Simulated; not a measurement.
# TeSe, a composed functional: a self-consistent calculation at fixed positions

Program: an electronic-structure code (development build), plane waves with its own PAW datasets. The cell is a known structure type with other elements put in, at an estimated volume. It was generated, and needn't be a real material.

## Input

Lengths are in Å, energies in eV and positions fractional. Keys for the starting density, mixing and convergence are left out.

```yaml
crystal:
  lattice:
    - [0.0, 3.092495, 3.092495]
    - [3.092495, 0.0, 3.092495]
    - [3.092495, 3.092495, 0.0]
  atoms:
    - { symbol: Te, position: [0.0, 0.0, 0.0] }
    - { symbol: Se, position: [0.25, 0.25, 0.25] }
kpoints:
  mp_grid: { grid: [5, 5, 5], shift: [0.0, 0.0, 0.0] }
magnetization:
  spin_polarized: false
scf:
  occupations: { method: fermi_dirac }
  lower_state_search: "off"
hamiltonian:
  pseudopotentials: { kind: paw }
  xc: { exchange: { rpbe: 0.8, rpw86: 0.2 }, correlation: lyp }
basis:
  ecutwfc: 420
```

## Result

- Free energy: -12471.9960 eV per cell, -6235.9980 eV per atom (its zero depends on the PAW datasets)
- Energy extrapolated to zero smearing: -12471.9635 eV per cell
- Valence electrons: 32
- k-points at the start of the run: 10
- Spin: not polarised

Electrons near each atom are the smooth valence density's integral over a sphere (radii in Å: Te 1.40, Se 1.40). The spheres may overlap, only waves up to 11 Å⁻¹ are summed, and the values aren't ionic charges.

| Atom | Electrons |
|---|---|
| Te 1 | 14.08 |
| Se 2 | 15.10 |

Long-wave Fourier components of the smooth valence density, as its integral over the cell times exp(-iG·r), in electrons:

| h k l | d, Å | Re | Im |
|---|---|---|---|
| 0 0 1 | 3.571 | 10.7 | -12.0 |
| 0 1 0 | 3.571 | 10.7 | -12.0 |
| 1 0 0 | 3.571 | 10.7 | -12.0 |
| 1 1 1 | 3.571 | 10.7 | 12.0 |
| 0 1 1 | 3.092 | -1.47 | 0.00 |
| 1 0 1 | 3.092 | -1.47 | 0.00 |
| 1 1 0 | 3.092 | -1.47 | 0.00 |
| 0 1 -1 | 2.187 | 15.2 | 0.00 |
| 1 0 -1 | 2.187 | 15.2 | 0.00 |
| 1 1 2 | 2.187 | 15.2 | 0.00 |
| 1 2 1 | 2.187 | 15.2 | 0.00 |
| 1 -1 0 | 2.187 | 15.2 | 0.00 |
| 2 1 1 | 2.187 | 15.2 | 0.00 |
| 0 1 2 | 1.865 | 5.44 | 7.24 |

This state isn't known to be the ground state.
